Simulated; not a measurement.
# Ni4O5SbK, r2SCAN: a self-consistent calculation at fixed positions

Program: an electronic-structure code (development build), plane waves with its own PAW datasets. The cell is a known structure type with other elements put in, at an estimated volume. It was generated, and needn't be a real material.

## Input

Lengths are in Å, energies in eV and positions fractional. Keys for the starting density, mixing and convergence are left out.

```yaml
crystal:
  lattice:
    - [4.08020001, 0.0, 0.0]
    - [0.0, 4.08020001, 0.0]
    - [0.0, 0.0, 8.22619435]
  atoms:
    - { symbol: Ni, position: [0.5, 0.0, 0.0] }
    - { symbol: Ni, position: [0.0, 0.5, 0.0] }
    - { symbol: O, position: [0.0, 0.0, 0.0] }
    - { symbol: Ni, position: [0.5, 0.5, 0.2396] }
    - { symbol: Ni, position: [0.5, 0.5, 0.7604] }
    - { symbol: Sb, position: [0.5, 0.5, 0.5] }
    - { symbol: O, position: [0.0, 0.5, 0.252] }
    - { symbol: O, position: [0.5, 0.0, 0.252] }
    - { symbol: O, position: [0.0, 0.5, 0.748] }
    - { symbol: O, position: [0.5, 0.0, 0.748] }
    - { symbol: K, position: [0.0, 0.0, 0.5] }
kpoints:
  mp_grid: { grid: [5, 5, 3], shift: [0.5, 0.5, 0.0] }
magnetization:
  spin_polarized: false
scf:
  occupations: { method: fermi_dirac, width: 0.0401 }
  lower_state_search: "off"
hamiltonian:
  pseudopotentials: { kind: paw }
  xc: r2scan
basis:
  ecutwfc: 500
```

## Result

- Free energy: -34254.4595 eV per cell, -3114.0418 eV per atom (its zero depends on the PAW datasets)
- Energy extrapolated to zero smearing: -34254.4364 eV per cell
- Valence electrons: 126
- k-points at the start of the run: 12
- Spin: not polarised

Electrons near each atom are the smooth valence density's integral over a sphere (radii in Å: Ni 1.38, O 0.95, Sb 1.40, K 1.40). The spheres may overlap, only waves up to 11 Å⁻¹ are summed, and the values aren't ionic charges.

| Atom | Electrons |
|---|---|
| Ni 1 | 17.50 |
| Ni 2 | 17.50 |
| O 3 | 5.57 |
| Ni 4 | 18.04 |
| Ni 5 | 18.04 |
| Sb 6 | 13.39 |
| O 7 | 5.54 |
| O 8 | 5.54 |
| O 9 | 5.54 |
| O 10 | 5.54 |
| K 11 | 8.00 |

Long-wave Fourier components of the smooth valence density, as its integral over the cell times exp(-iG·r), in electrons:

| h k l | d, Å | Re | Im |
|---|---|---|---|
| 0 0 1 | 8.226 | 20.3 | 0.00 |
| 0 0 2 | 4.113 | 1.56 | 0.00 |
| 0 1 0 | 4.080 | -29.6 | 0.00 |
| 1 0 0 | 4.080 | -29.6 | 0.00 |
| 0 1 1 | 3.655 | 7.35 | 0.00 |
| 0 1 -1 | 3.655 | 7.35 | 0.00 |
| 1 0 1 | 3.655 | 7.35 | 0.00 |
| 1 0 -1 | 3.655 | 7.35 | 0.00 |
| 0 1 2 | 2.897 | 26.7 | 0.00 |
| 0 1 -2 | 2.897 | 26.7 | 0.00 |
| 1 0 2 | 2.897 | 26.7 | 0.00 |
| 1 0 -2 | 2.897 | 26.7 | 0.00 |
| 1 1 0 | 2.885 | 0.73 | 0.00 |
| 1 -1 0 | 2.885 | 0.73 | 0.00 |

This state isn't known to be the ground state.
